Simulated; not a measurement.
# Fe2AlB2, PBEsol: a self-consistent calculation at fixed positions

Program: an electronic-structure code (development build), plane waves with its own PAW datasets. The cell matches entry 4343330 of the Crystallography Open Database, at 1.027 times its volume per atom.

## Input

Lengths are in Å, energies in eV and positions fractional. Keys for the starting density, mixing and convergence are left out.

```yaml
crystal:
  lattice:
    - [1.47381021, 5.54834032, 0.0]
    - [1.47381021, -5.54834032, 0.0]
    - [0.0, 0.0, -2.88164022]
  atoms:
    - { symbol: Fe, position: [0.14596, 0.85404, 0.0] }
    - { symbol: Fe, position: [0.85404, 0.14596, 0.0] }
    - { symbol: Al, position: [0.5, 0.5, 0.5] }
    - { symbol: B, position: [0.7068, 0.2932, 0.5] }
    - { symbol: B, position: [0.2932, 0.7068, 0.5] }
kpoints:
  mp_grid: { grid: [6, 6, 6], shift: [0.0, 0.0, 0.5] }
magnetization:
  spin_polarized: false
scf:
  occupations: { method: gaussian, width: 0.0131 }
  lower_state_search: "off"
hamiltonian:
  pseudopotentials: { kind: paw }
  xc: pbesol
basis:
  ecutwfc: 420
```

## Result

- Free energy: -9729.4577 eV per cell, -1945.8915 eV per atom (its zero depends on the PAW datasets)
- Energy extrapolated to zero smearing: -9729.4573 eV per cell
- Valence electrons: 41
- k-points at the start of the run: 39
- Spin: not polarised

Electrons near each atom are the smooth valence density's integral over a sphere (radii in Å: Fe 1.40, Al 1.40, B 1.15). The spheres may overlap, only waves up to 11 Å⁻¹ are summed, and the values aren't ionic charges.

| Atom | Electrons |
|---|---|
| Fe 1 | 16.38 |
| Fe 2 | 16.38 |
| Al 3 | 2.52 |
| B 4 | 3.37 |
| B 5 | 3.37 |

Long-wave Fourier components of the smooth valence density, as its integral over the cell times exp(-iG·r), in electrons:

| h k l | d, Å | Re | Im |
|---|---|---|---|
| 1 -1 0 | 5.548 | -9.66 | 0.00 |
| 0 0 1 | 2.882 | 19.5 | 0.00 |
| 0 1 0 | 2.849 | 12.4 | 0.00 |
| 1 0 0 | 2.849 | 12.4 | 0.00 |
| 2 -2 0 | 2.774 | -17.4 | 0.00 |
| 1 -1 1 | 2.557 | -3.79 | 0.00 |
| 1 -1 -1 | 2.557 | -3.79 | 0.00 |
| 1 -2 0 | 2.305 | -16.5 | 0.00 |
| 2 -1 0 | 2.305 | -16.5 | 0.00 |
| 0 1 1 | 2.026 | 10.5 | 0.00 |
| 0 1 -1 | 2.026 | 10.5 | 0.00 |
| 1 0 1 | 2.026 | 10.5 | 0.00 |
| 1 0 -1 | 2.026 | 10.5 | 0.00 |
| 2 -2 1 | 1.998 | -14.8 | 0.00 |

This state isn't known to be the ground state.
